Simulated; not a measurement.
# K2Au2S2, a composed functional: a self-consistent calculation at fixed positions

Program: an electronic-structure code (development build), plane waves with its own PAW datasets. The cell is strained, with displaced atoms. It was generated, and needn't be a real material.

## Input

Lengths are in Å, energies in eV and positions fractional. Keys for the starting density, mixing and convergence are left out.

```yaml
crystal:
  lattice:
    - [3.090833, 3.847484, 0.083343]
    - [3.035624, -3.803148, 0.024414]
    - [-0.111449, -0.048945, -6.491565]
  atoms:
    - { symbol: K, position: [0.36473, 0.649231, 0.754974] }
    - { symbol: K, position: [0.636747, 0.424559, 0.245136] }
    - { symbol: Au, position: [0.991056, 0.961556, 0.995331] }
    - { symbol: Au, position: [0.024909, 0.013977, 0.502294] }
    - { symbol: S, position: [0.821221, 0.206956, 0.751306] }
    - { symbol: S, position: [0.216349, 0.808904, 0.258062] }
kpoints:
  mp_grid: { grid: [4, 4, 3], shift: [0.5, 0.5, 0.0] }
magnetization:
  spin_polarized: false
scf:
  occupations: { method: fermi_dirac, width: 0.0694 }
  lower_state_search: "off"
hamiltonian:
  pseudopotentials: { kind: paw }
  xc: { exchange: rpbe, correlation: lda }
basis:
  ecutwfc: 420
```

## Result

- Free energy: -31486.9978 eV per cell, -5247.8330 eV per atom (its zero depends on the PAW datasets)
- Energy extrapolated to zero smearing: -31486.9978 eV per cell
- Valence electrons: 68
- k-points at the start of the run: 24
- Spin: not polarised

Electrons near each atom are the smooth valence density's integral over a sphere (radii in Å: K 1.40, Au 1.40, S 1.32). The spheres may overlap, only waves up to 11 Å⁻¹ are summed, and the values aren't ionic charges.

| Atom | Electrons |
|---|---|
| K 1 | 7.89 |
| K 2 | 7.86 |
| Au 3 | 18.15 |
| Au 4 | 18.17 |
| S 5 | 5.69 |
| S 6 | 5.74 |

Long-wave Fourier components of the smooth valence density, as the integral over the cell of the density times exp(-iG·r), in electrons:

| h k l | d, Å | Re | Im |
|---|---|---|---|
| 0 0 1 | 6.488 | 0.24 | 0.75 |
| 1 0 0 | 4.813 | 24.9 | -1.86 |
| 0 1 0 | 4.748 | 23.2 | 4.60 |
| 1 0 -1 | 3.935 | -2.24 | 1.82 |
| 0 1 -1 | 3.864 | -0.04 | 2.41 |
| 1 -1 0 | 3.825 | 21.7 | -3.10 |
| 1 0 1 | 3.800 | 2.08 | 4.58 |
| 0 1 1 | 3.800 | -1.41 | 6.50 |
| 1 -1 -1 | 3.317 | 14.2 | 0.31 |
| 1 -1 1 | 3.274 | -14.2 | -3.03 |
| 0 0 2 | 3.244 | 7.97 | 0.76 |
| 1 1 0 | 3.062 | 38.0 | -2.63 |
| 1 1 -1 | 2.807 | 1.39 | 5.01 |
| 1 0 -2 | 2.737 | 25.6 | -1.34 |

This state isn't known to be the ground state.
